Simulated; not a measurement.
# Cs2Co2F8, LDA with spin-orbit coupling: a self-consistent calculation at fixed positions

Program: an electronic-structure code (development build), plane waves with its own PAW datasets. The cell is a known structure type with other elements put in, at an estimated volume. It was generated, and needn't be a real material.

## Input

Lengths are in Å, energies in eV and positions fractional. Keys for the starting density, mixing and convergence are left out.

```yaml
crystal:
  lattice:
    - [4.32014, 0.0, 0.0]
    - [2.16007, -7.507361, 0.0]
    - [0.0, 0.0, -6.008634]
  atoms:
    - { symbol: Cs, position: [0.14761, 0.70478, 0.03588] }
    - { symbol: Cs, position: [0.85239, 0.29522, 0.53588] }
    - { symbol: Co, position: [0.58712, 0.82576, 0.49636] }
    - { symbol: Co, position: [0.41288, 0.17424, 0.99636] }
    - { symbol: F, position: [0.3004, 0.3992, 0.7967] }
    - { symbol: F, position: [0.6996, 0.6008, 0.2967] }
    - { symbol: F, position: [0.3332, 0.3336, 0.2717] }
    - { symbol: F, position: [0.6668, 0.6664, 0.7717] }
    - { symbol: F, position: [0.5284, 0.9432, 0.1755] }
    - { symbol: F, position: [0.4716, 0.0568, 0.6755] }
    - { symbol: F, position: [0.9204, 0.1592, 0.9898] }
    - { symbol: F, position: [0.0796, 0.8408, 0.4898] }
kpoints:
  mp_grid: { grid: [4, 3, 3], shift: [0.5, 0.0, 0.0] }
magnetization:
  noncollinear: true
  spin_orbit: true
scf:
  occupations: { method: fermi_dirac }
hamiltonian:
  pseudopotentials: { kind: paw_fr }
  xc: lda
basis:
  ecutwfc: 420
```

## Result

- Free energy: -27492.4062 eV per cell, -2291.0338 eV per atom (its zero depends on the PAW datasets)
- Energy extrapolated to zero smearing: -27492.1529 eV per cell
- Valence electrons: 108
- k-points at the start of the run: 12
- Spin: spinor wavefunctions, with every site's spin moment under 0.01 μB

Electrons near each atom are the smooth valence density's integral over a sphere (radii in Å: Cs 1.40, Co 1.39, F 0.96). The spheres may overlap, only waves up to 11 Å⁻¹ are summed, and the values aren't ionic charges.

| Atom | Electrons |
|---|---|
| Cs 1 | 6.72 |
| Cs 2 | 6.72 |
| Co 3 | 16.17 |
| Co 4 | 16.17 |
| F 5 | 6.58 |
| F 6 | 6.58 |
| F 7 | 6.57 |
| F 8 | 6.57 |
| F 9 | 6.60 |
| F 10 | 6.60 |
| F 11 | 6.58 |
| F 12 | 6.58 |

Long-wave Fourier components of the smooth valence density, as its integral over the cell times exp(-iG·r), in electrons:

| h k l | d, Å | Re | Im |
|---|---|---|---|
| 0 1 0 | 7.507 | 12.6 | 0.00 |
| 0 1 1 | 4.691 | 3.92 | -24.7 |
| 0 1 -1 | 4.691 | -3.92 | -24.7 |
| 1 0 0 | 4.152 | -29.2 | 0.00 |
| 1 1 0 | 4.152 | -29.2 | 0.00 |
| 0 2 0 | 3.754 | -21.4 | 0.00 |
| 1 0 1 | 3.416 | 1.00 | -14.9 |
| 1 0 -1 | 3.416 | -1.00 | -14.9 |
| 1 1 1 | 3.416 | -1.00 | 14.9 |
| 1 1 -1 | 3.416 | 1.00 | 14.9 |
| 1 2 0 | 3.270 | 6.92 | 0.00 |
| 1 -1 0 | 3.270 | 6.92 | 0.00 |
| 0 2 1 | 3.183 | 6.21 | -29.1 |
| 0 2 -1 | 3.183 | -6.21 | -29.1 |

A later search on this cell and these settings reached a lower state, so the state above isn't the ground state.
